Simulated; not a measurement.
# Rb2F6Ge, r2SCAN: a self-consistent calculation at fixed positions

Program: an electronic-structure code (development build), plane waves with its own PAW datasets. The cell is strained, with displaced atoms. It was generated, and needn't be a real material.

## Input

Lengths are in Å, energies in eV and positions fractional. Keys for the starting density, mixing and convergence are left out.

```yaml
crystal:
  lattice:
    - [5.719301, -0.087078, -0.090958]
    - [-2.935062, 5.088755, -0.004197]
    - [-0.07486, -0.047209, 4.729135]
  atoms:
    - { symbol: Rb, position: [0.319397, 0.670115, 0.675538] }
    - { symbol: Rb, position: [0.634827, 0.305012, 0.259497] }
    - { symbol: F, position: [0.143569, 0.853217, 0.208957] }
    - { symbol: F, position: [0.139825, 0.2947, 0.204521] }
    - { symbol: F, position: [0.707832, 0.879501, 0.217342] }
    - { symbol: F, position: [0.842905, 0.145931, 0.770803] }
    - { symbol: F, position: [0.272172, 0.128875, 0.794551] }
    - { symbol: F, position: [0.859791, 0.703326, 0.781769] }
    - { symbol: Ge, position: [0.9772, 0.970617, 0.030729] }
kpoints:
  mp_grid: { grid: [4, 4, 4], shift: [0.5, 0.0, 0.5] }
magnetization:
  spin_polarized: false
scf:
  occupations: { method: cold, width: 0.1036 }
  lower_state_search: "off"
hamiltonian:
  pseudopotentials: { kind: paw }
  xc: r2scan
basis:
  ecutwfc: 500
```

## Result

- Free energy: -15725.8061 eV per cell, -1747.3118 eV per atom (its zero depends on the PAW datasets)
- Energy extrapolated to zero smearing: -15725.8061 eV per cell
- Valence electrons: 74
- k-points at the start of the run: 32
- Spin: not polarised

Electrons near each atom are the smooth valence density's integral over a sphere (radii in Å: Rb 1.40, F 0.96, Ge 1.40). The spheres may overlap, only waves up to 11 Å⁻¹ are summed, and the values aren't ionic charges.

| Atom | Electrons |
|---|---|
| Rb 1 | 7.46 |
| Rb 2 | 7.49 |
| F 3 | 6.89 |
| F 4 | 6.79 |
| F 5 | 6.88 |
| F 6 | 6.74 |
| F 7 | 6.77 |
| F 8 | 6.79 |
| Ge 9 | 16.06 |

Long-wave Fourier components of the smooth valence density, as its integral over the cell times exp(-iG·r), in electrons:

| h k l | d, Å | Re | Im |
|---|---|---|---|
| 0 1 0 | 5.043 | 19.5 | 1.28 |
| 1 -1 0 | 5.039 | 15.2 | -0.45 |
| 1 0 0 | 4.908 | 17.7 | 0.77 |
| 0 0 1 | 4.727 | 16.6 | -2.47 |
| 0 1 -1 | 3.485 | 15.3 | 2.41 |
| 1 -1 -1 | 3.479 | 13.9 | -0.67 |
| 1 0 -1 | 3.470 | 12.6 | 1.87 |
| 1 -1 1 | 3.417 | 13.8 | -4.32 |
| 0 1 1 | 3.414 | 11.5 | -2.63 |
| 1 0 1 | 3.342 | 14.0 | 1.70 |
| 1 -2 0 | 2.937 | 7.06 | -1.22 |
| 1 1 0 | 2.860 | 8.13 | 4.73 |
| 2 -1 0 | 2.858 | 7.45 | 0.15 |
| 0 2 0 | 2.521 | -7.14 | 2.33 |

This state isn't known to be the ground state.
